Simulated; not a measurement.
# Ni2SrSb2, PBE with spin-orbit coupling: a self-consistent calculation at fixed positions

Program: an electronic-structure code (development build), plane waves with its own PAW datasets. The cell is strained, with displaced atoms. It was generated, and needn't be a real material.

## Input

Lengths are in Å, energies in eV and positions fractional. Keys for the starting density, mixing and convergence are left out.

```yaml
crystal:
  lattice:
    - [0.036014, 4.436787, -0.060456]
    - [4.528087, 0.036014, 0.003485]
    - [2.277841, 2.309433, -5.19945]
  atoms:
    - { symbol: Ni, position: [0.743605, 0.257632, 0.498715] }
    - { symbol: Ni, position: [0.246401, 0.752252, 0.505839] }
    - { symbol: Sr, position: [0.991362, 0.999056, 0.00189] }
    - { symbol: Sb, position: [0.378965, 0.370321, 0.25652] }
    - { symbol: Sb, position: [0.606753, 0.62955, 0.753243] }
kpoints:
  mp_grid: { grid: [5, 4, 4], shift: [0.0, 0.0, 0.5] }
magnetization:
  noncollinear: true
  spin_orbit: true
scf:
  occupations: { method: fermi_dirac }
hamiltonian:
  pseudopotentials: { kind: paw_fr }
  xc: pbe
basis:
  ecutwfc: 420
```

## Result

- Free energy: -28200.7551 eV per cell, -5640.1510 eV per atom (its zero depends on the PAW datasets)
- Energy extrapolated to zero smearing: -28200.7028 eV per cell
- Valence electrons: 76
- k-points at the start of the run: 40
- Spin: spinor wavefunctions, with every site's spin moment under 0.01 μB

Electrons near each atom are the smooth valence density's integral over a sphere (radii in Å: Ni 1.38, Sr 1.40, Sb 1.40). The spheres may overlap, only waves up to 11 Å⁻¹ are summed, and the values aren't ionic charges.

| Atom | Electrons |
|---|---|
| Ni 1 | 17.63 |
| Ni 2 | 17.63 |
| Sr 3 | 8.03 |
| Sb 4 | 13.38 |
| Sb 5 | 13.37 |

Long-wave Fourier components of the smooth valence density, as the integral over the cell of the density times exp(-iG·r), in electrons:

| h k l | d, Å | Re | Im |
|---|---|---|---|
| 0 0 1 | 5.170 | -25.5 | 0.39 |
| 0 1 0 | 4.150 | -9.39 | 0.05 |
| 0 1 1 | 4.144 | -9.78 | 0.45 |
| 1 0 1 | 4.117 | -7.03 | 0.08 |
| 1 0 0 | 4.035 | -10.5 | -0.41 |
| 1 1 1 | 3.194 | -4.53 | 0.91 |
| 1 -1 0 | 3.143 | -4.69 | -0.69 |
| 1 0 2 | 2.759 | 15.4 | -0.09 |
| 0 1 -1 | 2.745 | 17.2 | 0.43 |
| 1 1 2 | 2.740 | 29.1 | -0.57 |
| 0 1 2 | 2.740 | 16.3 | -0.82 |
| 1 -1 1 | 2.711 | 28.1 | 1.37 |
| 1 1 0 | 2.695 | 30.4 | 0.28 |
| 1 0 -1 | 2.685 | 14.2 | 1.05 |

This state isn't known to be the ground state.
